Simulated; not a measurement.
# Na2Fe4, PBE: a self-consistent calculation at fixed positions

Program: an electronic-structure code (development build), plane waves with its own PAW datasets. The cell is a known structure type with other elements put in, then strained and with its atoms displaced. It was generated, and needn't be a real material.

## Input

Lengths are in Å, energies in eV and positions fractional. Keys for the starting density, mixing and convergence are left out.

```yaml
crystal:
  lattice:
    - [-0.097663, 3.553281, 3.604795]
    - [3.553529, -0.028108, 3.535239]
    - [3.622709, 3.552906, -0.097288]
  atoms:
    - { symbol: Na, position: [0.948202, 0.056584, 0.987784] }
    - { symbol: Na, position: [0.274072, 0.138982, 0.251119] }
    - { symbol: Fe, position: [0.56921, 0.678928, 0.629143] }
    - { symbol: Fe, position: [0.141323, 0.643516, 0.590341] }
    - { symbol: Fe, position: [0.606789, 0.588742, 0.156209] }
    - { symbol: Fe, position: [0.581393, 0.192477, 0.607821] }
kpoints:
  mp_grid: { grid: [4, 5, 4], shift: [0.0, 0.5, 0.5] }
magnetization:
  spin_polarized: false
scf:
  occupations: { method: fermi_dirac }
  lower_state_search: "off"
hamiltonian:
  pseudopotentials: { kind: paw }
  xc: pbe
basis:
  ecutwfc: 420
```

## Result

- Free energy: -20887.9541 eV per cell, -3481.3257 eV per atom (its zero depends on the PAW datasets)
- Energy extrapolated to zero smearing: -20887.6905 eV per cell
- Valence electrons: 82
- k-points at the start of the run: 40
- Spin: not polarised

Electrons near each atom are the smooth valence density's integral over a sphere (radii in Å: Na 1.40, Fe 1.40). The spheres may overlap, only waves up to 11 Å⁻¹ are summed, and the values aren't ionic charges.

| Atom | Electrons |
|---|---|
| Na 1 | 8.50 |
| Na 2 | 8.66 |
| Fe 3 | 15.62 |
| Fe 4 | 15.67 |
| Fe 5 | 15.71 |
| Fe 6 | 15.79 |

Long-wave Fourier components of the smooth valence density, as its integral over the cell times exp(-iG·r), in electrons:

| h k l | d, Å | Re | Im |
|---|---|---|---|
| 1 0 0 | 4.228 | -19.8 | 5.00 |
| 0 0 1 | 4.227 | -16.0 | 7.13 |
| 0 1 0 | 4.123 | -8.69 | 8.58 |
| 1 1 1 | 4.080 | -13.8 | -12.8 |
| 0 1 1 | 3.634 | 1.71 | -6.26 |
| 1 1 0 | 3.616 | 10.1 | -3.65 |
| 1 0 1 | 3.567 | 7.82 | 5.35 |
| 1 0 -1 | 2.624 | 12.5 | 6.30 |
| 1 -1 0 | 2.556 | 8.91 | -2.06 |
| 0 1 -1 | 2.550 | 11.6 | -4.09 |
| 1 1 2 | 2.535 | 11.2 | 7.74 |
| 2 1 1 | 2.529 | 11.5 | 7.35 |
| 1 2 1 | 2.506 | 8.81 | 14.5 |
| 1 -1 -1 | 2.218 | 23.7 | 18.9 |

This state isn't known to be the ground state.
